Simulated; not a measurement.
# Cd2In4Se8, PBEsol: a self-consistent calculation at fixed positions

Program: an electronic-structure code (development build), plane waves with its own PAW datasets. The cell is a known structure type with other elements put in, at an estimated volume, with no exact symmetry. It was generated, and needn't be a real material.

## Input

Lengths are in Å, energies in eV and positions fractional. Keys for the starting density, mixing and convergence are left out.

```yaml
crystal:
  lattice:
    - [0.03343893, 5.80503279, 5.839727]
    - [5.64959331, 0.170171, 5.70299493]
    - [5.79955806, 5.81826548, 0.02020624]
  atoms:
    - { symbol: Cd, position: [0.965404, 0.007881, 0.015627] }
    - { symbol: Cd, position: [0.244385, 0.232578, 0.280954] }
    - { symbol: In, position: [0.616669, 0.627435, 0.617823] }
    - { symbol: In, position: [0.114285, 0.63379, 0.612296] }
    - { symbol: In, position: [0.624096, 0.616437, 0.121103] }
    - { symbol: In, position: [0.621098, 0.107792, 0.638512] }
    - { symbol: Se, position: [0.386383, 0.364888, 0.3974] }
    - { symbol: Se, position: [0.413876, 0.871348, 0.881145] }
    - { symbol: Se, position: [0.364943, 0.408095, 0.846868] }
    - { symbol: Se, position: [0.833767, 0.41048, 0.873064] }
    - { symbol: Se, position: [0.831525, 0.390432, 0.392398] }
    - { symbol: Se, position: [0.844204, 0.867907, 0.876871] }
    - { symbol: Se, position: [0.364786, 0.831643, 0.404927] }
    - { symbol: Se, position: [0.864727, 0.875676, 0.420507] }
kpoints:
  mp_grid: { grid: [3, 3, 3], shift: [0.5, 0.0, 0.5] }
magnetization:
  spin_polarized: false
scf:
  occupations: { method: fermi_dirac }
hamiltonian:
  pseudopotentials: { kind: paw }
  xc: pbesol
basis:
  ecutwfc: 420
```

## Result

- Free energy: -81869.7323 eV per cell, -5847.8380 eV per atom (its zero depends on the PAW datasets)
- Energy extrapolated to zero smearing: -81869.7312 eV per cell
- Valence electrons: 220
- k-points at the start of the run: 14
- Spin: not polarised

Electrons near each atom are the smooth valence density's integral over a sphere (radii in Å: Cd 1.40, In 1.40, Se 1.40). The spheres may overlap, only waves up to 11 Å⁻¹ are summed, and the values aren't ionic charges.

| Atom | Electrons |
|---|---|
| Cd 1 | 18.65 |
| Cd 2 | 18.68 |
| In 3 | 11.40 |
| In 4 | 11.44 |
| In 5 | 11.45 |
| In 6 | 11.50 |
| Se 7 | 15.03 |
| Se 8 | 15.04 |
| Se 9 | 14.94 |
| Se 10 | 15.06 |
| Se 11 | 15.01 |
| Se 12 | 15.03 |
| Se 13 | 15.08 |
| Se 14 | 15.11 |

Long-wave Fourier components of the smooth valence density, as its integral over the cell times exp(-iG·r), in electrons:

| h k l | d, Å | Re | Im |
|---|---|---|---|
| 1 1 1 | 6.703 | -7.13 | -8.23 |
| 0 0 1 | 6.673 | -9.70 | 5.77 |
| 1 0 0 | 6.650 | -8.42 | 11.1 |
| 0 1 0 | 6.442 | -2.96 | 6.32 |
| 1 1 0 | 5.759 | 1.94 | 1.14 |
| 1 0 1 | 5.723 | -4.44 | 5.11 |
| 0 1 1 | 5.705 | -3.16 | -0.49 |
| 2 1 1 | 4.117 | 33.8 | 8.29 |
| 1 1 2 | 4.107 | 33.2 | -4.73 |
| 1 0 -1 | 4.096 | 31.3 | 14.6 |
| 1 2 1 | 4.011 | 32.1 | -13.0 |
| 0 1 -1 | 4.004 | 33.4 | 4.39 |
| 1 -1 0 | 3.976 | 32.9 | 2.73 |
| 2 1 0 | 3.504 | 24.3 | 32.0 |

This state isn't known to be the ground state.
